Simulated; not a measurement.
# S2Cu6, a composed functional: a self-consistent calculation at fixed positions

Program: an electronic-structure code (development build), plane waves with its own PAW datasets. The cell is a known structure type with other elements put in, at an estimated volume. It was generated, and needn't be a real material.

## Input

Lengths are in Å, energies in eV and positions fractional. Keys for the starting density, mixing and convergence are left out.

```yaml
crystal:
  lattice:
    - [2.86198375, 4.95710041, 0.0]
    - [-2.86198375, 4.95710041, 0.0]
    - [0.0, -3.30472989, 5.28471707]
  atoms:
    - { symbol: S, position: [0.0, 0.0, 0.0] }
    - { symbol: S, position: [0.5, 0.5, 0.5] }
    - { symbol: Cu, position: [0.59, 0.91, 0.75] }
    - { symbol: Cu, position: [0.25, 0.59, 0.75] }
    - { symbol: Cu, position: [0.91, 0.25, 0.75] }
    - { symbol: Cu, position: [0.41, 0.09, 0.25] }
    - { symbol: Cu, position: [0.75, 0.41, 0.25] }
    - { symbol: Cu, position: [0.09, 0.75, 0.25] }
kpoints:
  mp_grid: { grid: [4, 4, 4], shift: [0.0, 0.0, 0.0] }
magnetization:
  spin_polarized: false
scf:
  occupations: { method: fermi_dirac }
  lower_state_search: "off"
hamiltonian:
  pseudopotentials: { kind: paw }
  xc:
    exchange: { pbe: { weight: 1.0, kappa: 0.627, mu: 0.1622 } }
    correlation: lda
basis:
  ecutwfc: 420
```

## Result

- Free energy: -41595.6133 eV per cell, -5199.4517 eV per atom (its zero depends on the PAW datasets)
- Energy extrapolated to zero smearing: -41595.5555 eV per cell
- Valence electrons: 126
- k-points at the start of the run: 13
- Spin: not polarised

Electrons near each atom are the smooth valence density's integral over a sphere (radii in Å: S 1.32, Cu 1.40). The spheres may overlap, only waves up to 11 Å⁻¹ are summed, and the values aren't ionic charges.

| Atom | Electrons |
|---|---|
| S 1 | 5.56 |
| S 2 | 5.56 |
| Cu 3 | 18.30 |
| Cu 4 | 18.30 |
| Cu 5 | 18.30 |
| Cu 6 | 18.30 |
| Cu 7 | 18.30 |
| Cu 8 | 18.30 |

Long-wave Fourier components of the smooth valence density, as its integral over the cell times exp(-iG·r), in electrons:

| h k l | d, Å | Re | Im |
|---|---|---|---|
| 1 1 0 | 4.203 | 10.1 | 0.00 |
| 0 1 -1 | 4.203 | 10.1 | 0.00 |
| 1 0 -1 | 4.203 | 10.1 | 0.00 |
| 0 1 1 | 3.096 | 3.40 | 0.00 |
| 1 1 -2 | 3.096 | 3.40 | 0.00 |
| 1 0 1 | 3.096 | 3.40 | 0.00 |
| 1 2 -1 | 2.862 | -37.8 | 0.00 |
| 2 1 -1 | 2.862 | -37.8 | 0.00 |
| 1 -1 0 | 2.862 | -37.8 | 0.00 |
| 0 0 2 | 2.642 | -78.1 | 0.00 |
| 1 2 0 | 2.517 | -69.2 | 0.00 |
| 1 2 -2 | 2.517 | 69.2 | 0.00 |
| 2 1 0 | 2.517 | 69.2 | 0.00 |
| 2 1 -2 | 2.517 | -69.2 | 0.00 |

This state isn't known to be the ground state.
